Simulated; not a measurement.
# Tl3AsS3, PBE with spin-orbit coupling: a self-consistent calculation at fixed positions

Program: an electronic-structure code (development build), plane waves with its own PAW datasets. The cell is strained, with displaced atoms. It was generated, and needn't be a real material.

## Input

Lengths are in Å, energies in eV and positions fractional. Keys for the starting density, mixing and convergence are left out.

```yaml
crystal:
  lattice:
    - [6.166638, 0.034918, 0.009956]
    - [-1.652713, 5.835849, 0.042285]
    - [-1.69007, -2.167933, 5.467871]
  atoms:
    - { symbol: Tl, position: [0.005542, 0.994451, 0.622188] }
    - { symbol: Tl, position: [0.622123, 0.008108, 0.989666] }
    - { symbol: Tl, position: [0.979797, 0.590197, 0.000561] }
    - { symbol: As, position: [0.426348, 0.434009, 0.461506] }
    - { symbol: S, position: [0.415123, 0.427168, 0.063692] }
    - { symbol: S, position: [0.026429, 0.417659, 0.414415] }
    - { symbol: S, position: [0.430936, 0.075747, 0.426952] }
kpoints:
  mp_grid: { grid: [3, 4, 4], shift: [0.5, 0.5, 0.0] }
magnetization:
  noncollinear: true
  spin_orbit: true
scf:
  occupations: { method: fermi_dirac, width: 0.0164 }
hamiltonian:
  pseudopotentials: { kind: paw_fr }
  xc: pbe
basis:
  ecutwfc: 420
```

## Result

- Free energy: -42003.9789 eV per cell, -6000.5684 eV per atom (its zero depends on the PAW datasets)
- Energy extrapolated to zero smearing: -42003.9789 eV per cell
- Valence electrons: 72
- k-points at the start of the run: 24
- Spin: spinor wavefunctions, with every site's spin moment under 0.01 μB

Electrons near each atom are the smooth valence density's integral over a sphere (radii in Å: Tl 1.40, As 1.40, S 1.32). The spheres may overlap, only waves up to 11 Å⁻¹ are summed, and the values aren't ionic charges.

| Atom | Electrons |
|---|---|
| Tl 1 | 11.15 |
| Tl 2 | 11.16 |
| Tl 3 | 11.16 |
| As 4 | 14.10 |
| S 5 | 5.18 |
| S 6 | 5.21 |
| S 7 | 5.34 |

Long-wave Fourier components of the smooth valence density, as its integral over the cell times exp(-iG·r), in electrons:

| h k l | d, Å | Re | Im |
|---|---|---|---|
| 1 0 0 | 5.517 | -2.06 | -2.75 |
| 0 0 1 | 5.487 | -3.18 | -1.57 |
| 0 1 0 | 5.454 | -4.01 | -6.34 |
| 1 0 -1 | 4.908 | 6.39 | 3.91 |
| 1 -1 0 | 4.867 | 5.56 | -0.28 |
| 0 1 -1 | 4.835 | 5.81 | -0.70 |
| 1 -1 -1 | 3.654 | -22.0 | -2.82 |
| 1 1 -1 | 3.643 | -20.5 | -1.32 |
| 1 -1 1 | 3.629 | -21.6 | 4.48 |
| 1 0 1 | 3.322 | 0.40 | 19.0 |
| 1 1 0 | 3.320 | -2.09 | 18.5 |
| 0 1 1 | 3.317 | -0.83 | 18.2 |
| 2 0 -1 | 2.942 | -10.2 | -12.1 |
| 2 -1 0 | 2.930 | -9.07 | -14.1 |

This state isn't known to be the ground state.
